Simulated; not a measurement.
# Sr2Se2Cu2F2, PBEsol: a self-consistent calculation at fixed positions

Program: an electronic-structure code (development build), plane waves with its own PAW datasets. The cell is a known structure type with other elements put in, at an estimated volume. It was generated, and needn't be a real material.

## Input

Lengths are in Å, energies in eV and positions fractional. Keys for the starting density, mixing and convergence are left out.

```yaml
crystal:
  lattice:
    - [4.079614, 0.0, 0.0]
    - [0.0, 4.079614, 0.0]
    - [0.0, 0.0, 8.929569]
  atoms:
    - { symbol: Sr, position: [0.25, 0.25, 0.1677] }
    - { symbol: Sr, position: [0.75, 0.75, 0.8323] }
    - { symbol: Se, position: [0.25, 0.25, 0.6648] }
    - { symbol: Se, position: [0.75, 0.75, 0.3352] }
    - { symbol: Cu, position: [0.25, 0.75, 0.0] }
    - { symbol: Cu, position: [0.75, 0.25, 0.0] }
    - { symbol: F, position: [0.25, 0.75, 0.5] }
    - { symbol: F, position: [0.75, 0.25, 0.5] }
kpoints:
  mp_grid: { grid: [5, 5, 2], shift: [0.5, 0.5, 0.5] }
magnetization:
  spin_polarized: false
scf:
  occupations: { method: fermi_dirac }
  lower_state_search: "off"
hamiltonian:
  pseudopotentials: { kind: paw }
  xc: pbesol
basis:
  ecutwfc: 420
```

## Result

- Free energy: -32605.0754 eV per cell, -4075.6344 eV per atom (its zero depends on the PAW datasets)
- Energy extrapolated to zero smearing: -32604.9106 eV per cell
- Valence electrons: 104
- k-points at the start of the run: 6
- Spin: not polarised

Electrons near each atom are the smooth valence density's integral over a sphere (radii in Å: Sr 1.40, Se 1.40, Cu 1.40, F 0.96). The spheres may overlap, only waves up to 11 Å⁻¹ are summed, and the values aren't ionic charges.

| Atom | Electrons |
|---|---|
| Sr 1 | 8.41 |
| Sr 2 | 8.41 |
| Se 3 | 14.65 |
| Se 4 | 14.65 |
| Cu 5 | 18.67 |
| Cu 6 | 18.67 |
| F 7 | 6.55 |
| F 8 | 6.55 |

Long-wave Fourier components of the smooth valence density, as its integral over the cell times exp(-iG·r), in electrons:

| h k l | d, Å | Re | Im |
|---|---|---|---|
| 0 0 1 | 8.930 | 16.4 | 0.00 |
| 0 0 2 | 4.465 | 26.4 | 0.00 |
| 0 1 1 | 3.711 | 11.0 | 0.00 |
| 0 1 -1 | 3.711 | -11.0 | 0.00 |
| 1 0 1 | 3.711 | 11.0 | 0.00 |
| 1 0 -1 | 3.711 | -11.0 | 0.00 |
| 0 1 2 | 3.012 | -26.9 | 0.00 |
| 0 1 -2 | 3.012 | 26.9 | 0.00 |
| 1 0 2 | 3.012 | -26.9 | 0.00 |
| 1 0 -2 | 3.012 | 26.9 | 0.00 |
| 0 0 3 | 2.977 | 30.5 | 0.00 |
| 1 1 0 | 2.885 | 9.49 | 0.00 |
| 1 -1 0 | 2.885 | -9.49 | 0.00 |
| 1 1 1 | 2.745 | 23.7 | 0.00 |

This state isn't known to be the ground state.
